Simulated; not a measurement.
# AgHg2Ti, PBE: a self-consistent calculation at fixed positions

Program: an electronic-structure code (development build), plane waves with its own PAW datasets. The cell matches entry 1509376 of the Crystallography Open Database, at 0.992 times its volume per atom.

## Input

Lengths are in Å, energies in eV and positions fractional. Keys for the starting density, mixing and convergence are left out.

```yaml
crystal:
  lattice:
    - [4.139294, 0.0, 0.0]
    - [0.0, 4.139294, 0.0]
    - [0.0, 0.0, 4.049526]
  atoms:
    - { symbol: Ag, position: [0.0, 0.0, 0.0] }
    - { symbol: Hg, position: [0.0, 0.5, 0.5] }
    - { symbol: Hg, position: [0.5, 0.0, 0.5] }
    - { symbol: Ti, position: [0.5, 0.5, 0.0] }
kpoints:
  mp_grid: { grid: [4, 4, 5], shift: [0.0, 0.0, 0.0] }
magnetization:
  spin_polarized: false
scf:
  occupations: { method: fermi_dirac }
  lower_state_search: "off"
hamiltonian:
  pseudopotentials: { kind: paw }
  xc: pbe
basis:
  ecutwfc: 420
```

## Result

- Free energy: -37716.3070 eV per cell, -9429.0768 eV per atom (its zero depends on the PAW datasets)
- Energy extrapolated to zero smearing: -37716.2166 eV per cell
- Valence electrons: 71
- k-points at the start of the run: 18
- Spin: not polarised

Electrons near each atom are the smooth valence density's integral over a sphere (radii in Å: Ag 1.40, Hg 1.40, Ti 1.40). The spheres may overlap, only waves up to 11 Å⁻¹ are summed, and the values aren't ionic charges.

| Atom | Electrons |
|---|---|
| Ag 1 | 18.24 |
| Hg 2 | 18.82 |
| Hg 3 | 18.82 |
| Ti 4 | 10.79 |

Long-wave Fourier components of the smooth valence density, as its integral over the cell times exp(-iG·r), in electrons:

| h k l | d, Å | Re | Im |
|---|---|---|---|
| 0 1 0 | 4.139 | 6.16 | 0.00 |
| 1 0 0 | 4.139 | 6.16 | 0.00 |
| 0 0 1 | 4.050 | -6.57 | 0.00 |
| 1 1 0 | 2.927 | -4.96 | 0.00 |
| 1 -1 0 | 2.927 | -4.96 | 0.00 |
| 0 1 1 | 2.895 | 5.26 | 0.00 |
| 0 1 -1 | 2.895 | 5.26 | 0.00 |
| 1 0 1 | 2.895 | 5.26 | 0.00 |
| 1 0 -1 | 2.895 | 5.26 | 0.00 |
| 1 1 1 | 2.372 | 35.7 | 0.00 |
| 1 1 -1 | 2.372 | 35.7 | 0.00 |
| 1 -1 1 | 2.372 | 35.7 | 0.00 |
| 1 -1 -1 | 2.372 | 35.7 | 0.00 |
| 0 2 0 | 2.070 | 30.1 | 0.00 |

This state isn't known to be the ground state.
